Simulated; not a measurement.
# Sn2Cd2Se8Li4, a composed functional: a self-consistent calculation at fixed positions

Program: an electronic-structure code (development build), plane waves with its own PAW datasets. The cell is a known structure type with other elements put in, at an estimated volume, with no exact symmetry. It was generated, and needn't be a real material.

## Input

Lengths are in Å, energies in eV and positions fractional. Keys for the starting density, mixing and convergence are left out.

```yaml
crystal:
  lattice:
    - [8.05087494, -0.27128948, -0.03727296]
    - [-0.23762902, 7.37303951, 0.02555664]
    - [-0.03039947, 0.02379706, 6.7950723]
  atoms:
    - { symbol: Sn, position: [0.47885, 0.169815, 0.818573] }
    - { symbol: Sn, position: [0.022686, 0.825461, 0.328501] }
    - { symbol: Cd, position: [0.489931, 0.838696, 0.299958] }
    - { symbol: Cd, position: [0.015464, 0.176194, 0.801949] }
    - { symbol: Se, position: [0.485622, 0.1902, 0.172647] }
    - { symbol: Se, position: [0.012585, 0.836756, 0.661806] }
    - { symbol: Se, position: [0.519821, 0.853371, 0.699865] }
    - { symbol: Se, position: [0.043888, 0.184084, 0.234069] }
    - { symbol: Se, position: [0.240332, 0.326191, 0.677936] }
    - { symbol: Se, position: [0.221512, 0.655917, 0.163295] }
    - { symbol: Se, position: [0.723047, 0.363438, 0.700402] }
    - { symbol: Se, position: [0.763822, 0.691597, 0.182878] }
    - { symbol: Li, position: [0.297149, 0.360159, 0.32867] }
    - { symbol: Li, position: [0.259821, 0.694663, 0.797984] }
    - { symbol: Li, position: [0.736665, 0.357692, 0.298559] }
    - { symbol: Li, position: [0.767622, 0.678845, 0.811749] }
kpoints:
  mp_grid: { grid: [3, 3, 3], shift: [0.5, 0.0, 0.5] }
magnetization:
  spin_polarized: false
scf:
  occupations: { method: fermi_dirac }
  lower_state_search: "off"
hamiltonian:
  pseudopotentials: { kind: paw }
  xc: { exchange: { b88: 0.56, slater: 0.44 }, correlation: lyp }
basis:
  ecutwfc: 420
```

## Result

- Free energy: -72425.8453 eV per cell, -4526.6153 eV per atom (its zero depends on the PAW datasets)
- Energy extrapolated to zero smearing: -72425.8451 eV per cell
- Valence electrons: 208
- k-points at the start of the run: 14
- Spin: not polarised

Electrons near each atom are the smooth valence density's integral over a sphere (radii in Å: Sn 1.40, Cd 1.40, Se 1.40, Li 1.40). The spheres may overlap, only waves up to 11 Å⁻¹ are summed, and the values aren't ionic charges.

| Atom | Electrons |
|---|---|
| Sn 1 | 12.45 |
| Sn 2 | 12.56 |
| Cd 3 | 18.72 |
| Cd 4 | 18.86 |
| Se 5 | 15.17 |
| Se 6 | 15.27 |
| Se 7 | 15.06 |
| Se 8 | 14.94 |
| Se 9 | 15.33 |
| Se 10 | 15.15 |
| Se 11 | 15.04 |
| Se 12 | 15.13 |
| Li 13 | 3.08 |
| Li 14 | 2.83 |
| Li 15 | 2.65 |
| Li 16 | 2.89 |

Long-wave Fourier components of the smooth valence density, as its integral over the cell times exp(-iG·r), in electrons:

| h k l | d, Å | Re | Im |
|---|---|---|---|
| 1 0 0 | 8.038 | 1.03 | -11.1 |
| 0 1 0 | 7.361 | 22.3 | -1.12 |
| 0 0 1 | 6.795 | -1.95 | 0.40 |
| 1 -1 0 | 5.616 | 6.28 | -0.88 |
| 1 1 0 | 5.259 | -11.6 | -8.24 |
| 1 0 -1 | 5.212 | -0.29 | -6.32 |
| 1 0 1 | 5.167 | -9.10 | 6.38 |
| 0 1 1 | 5.009 | 32.2 | -11.5 |
| 0 1 -1 | 4.977 | -39.9 | -13.0 |
| 1 -1 -1 | 4.352 | -3.85 | -6.52 |
| 1 -1 1 | 4.305 | -3.40 | 4.70 |
| 1 1 -1 | 4.161 | -8.04 | -3.10 |
| 1 1 1 | 4.157 | 1.04 | 8.85 |
| 2 0 0 | 4.019 | 40.8 | -17.3 |

This state isn't known to be the ground state.
